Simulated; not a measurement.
# AgCl, PBE: a self-consistent calculation at fixed positions

Program: an electronic-structure code (development build), plane waves with its own PAW datasets. The cell is a known structure type with other elements put in, then strained and with its atoms displaced. It was generated, and needn't be a real material.

## Input

Lengths are in Å, energies in eV and positions fractional. Keys for the starting density, mixing and convergence are left out.

```yaml
crystal:
  lattice:
    - [-0.025305, 2.804848, 2.845408]
    - [2.82011, -0.034822, 2.854925]
    - [2.799371, 2.793625, -0.014083]
  atoms:
    - { symbol: Ag, position: [0.043808, 0.847637, 0.081483] }
    - { symbol: Cl, position: [0.637062, 0.448911, 0.393224] }
kpoints:
  mp_grid: { grid: [6, 6, 6], shift: [0.5, 0.5, 0.0] }
magnetization:
  spin_polarized: false
scf:
  occupations: { method: fermi_dirac }
  lower_state_search: "off"
hamiltonian:
  pseudopotentials: { kind: paw }
  xc: pbe
basis:
  ecutwfc: 420
```

## Result

- Free energy: -8670.6804 eV per cell, -4335.3402 eV per atom (its zero depends on the PAW datasets)
- Energy extrapolated to zero smearing: -8670.6804 eV per cell
- Valence electrons: 26
- k-points at the start of the run: 108
- Spin: not polarised

Electrons near each atom are the smooth valence density's integral over a sphere (radii in Å: Ag 1.40, Cl 1.28). The spheres may overlap, only waves up to 11 Å⁻¹ are summed, and the values aren't ionic charges.

| Atom | Electrons |
|---|---|
| Ag 1 | 17.98 |
| Cl 2 | 6.27 |

Long-wave Fourier components of the smooth valence density, as its integral over the cell times exp(-iG·r), in electrons:

| h k l | d, Å | Re | Im |
|---|---|---|---|
| 0 1 0 | 3.295 | 3.97 | 9.77 |
| 1 0 0 | 3.281 | 10.4 | -0.64 |
| 0 0 1 | 3.263 | 8.61 | -9.01 |
| 1 1 1 | 3.241 | 9.28 | 1.76 |
| 1 1 0 | 2.857 | 12.3 | 6.08 |
| 0 1 1 | 2.822 | 12.7 | 7.86 |
| 1 0 1 | 2.816 | 11.6 | -9.16 |
| 0 1 -1 | 2.014 | 2.18 | 8.02 |
| 1 -1 0 | 2.010 | 3.35 | -9.32 |
| 1 0 -1 | 2.010 | 8.33 | 0.61 |
| 1 2 1 | 2.006 | 4.90 | 8.30 |
| 2 1 1 | 1.997 | 9.44 | -1.80 |
| 1 1 2 | 1.977 | 8.75 | -1.85 |
| 1 2 0 | 1.724 | -1.15 | 6.87 |

This state isn't known to be the ground state.
